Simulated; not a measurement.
# CaO, r2SCAN: a self-consistent calculation at fixed positions

Program: an electronic-structure code (development build), plane waves with its own PAW datasets. The cell matches entry 9006744 of the Crystallography Open Database, at 1.026 times its volume per atom.

## Input

Lengths are in Å, energies in eV and positions fractional. Keys for the starting density, mixing and convergence are left out.

```yaml
crystal:
  lattice:
    - [0.0, 2.5258896, 2.5258896]
    - [2.5258896, 0.0, 2.5258896]
    - [2.5258896, 2.5258896, 0.0]
  atoms:
    - { symbol: Ca, position: [0.0, 0.0, 0.0] }
    - { symbol: O, position: [0.5, 0.5, 0.5] }
kpoints:
  mp_grid: { grid: [6, 6, 6], shift: [0.0, 0.0, 0.0] }
magnetization:
  spin_polarized: false
scf:
  occupations: { method: fermi_dirac }
  lower_state_search: "off"
hamiltonian:
  pseudopotentials: { kind: paw }
  xc: r2scan
basis:
  ecutwfc: 500
```

## Result

- Free energy: -2393.8757 eV per cell, -1196.9378 eV per atom (its zero depends on the PAW datasets)
- Energy extrapolated to zero smearing: -2393.8757 eV per cell
- Valence electrons: 16
- k-points at the start of the run: 16
- Spin: not polarised

Electrons near each atom are the smooth valence density's integral over a sphere (radii in Å: Ca 1.40, O 0.95). The spheres may overlap, only waves up to 11 Å⁻¹ are summed, and the values aren't ionic charges.

| Atom | Electrons |
|---|---|
| Ca 1 | 8.45 |
| O 2 | 5.62 |

Long-wave Fourier components of the smooth valence density, as its integral over the cell times exp(-iG·r), in electrons:

| h k l | d, Å | Re | Im |
|---|---|---|---|
| 0 1 0 | 2.917 | 0.98 | 0.00 |
| 1 0 0 | 2.917 | 0.98 | 0.00 |
| 1 1 1 | 2.917 | 0.98 | 0.00 |
| 0 0 1 | 2.917 | 0.98 | 0.00 |
| 0 1 1 | 2.526 | 8.84 | 0.00 |
| 1 0 1 | 2.526 | 8.84 | 0.00 |
| 1 1 0 | 2.526 | 8.84 | 0.00 |
| 1 -1 0 | 1.786 | 5.41 | 0.00 |
| 1 2 1 | 1.786 | 5.41 | 0.00 |
| 2 1 1 | 1.786 | 5.41 | 0.00 |
| 0 1 -1 | 1.786 | 5.41 | 0.00 |
| 1 0 -1 | 1.786 | 5.41 | 0.00 |
| 1 1 2 | 1.786 | 5.41 | 0.00 |
| 0 2 1 | 1.523 | 0.31 | 0.00 |

This state isn't known to be the ground state.
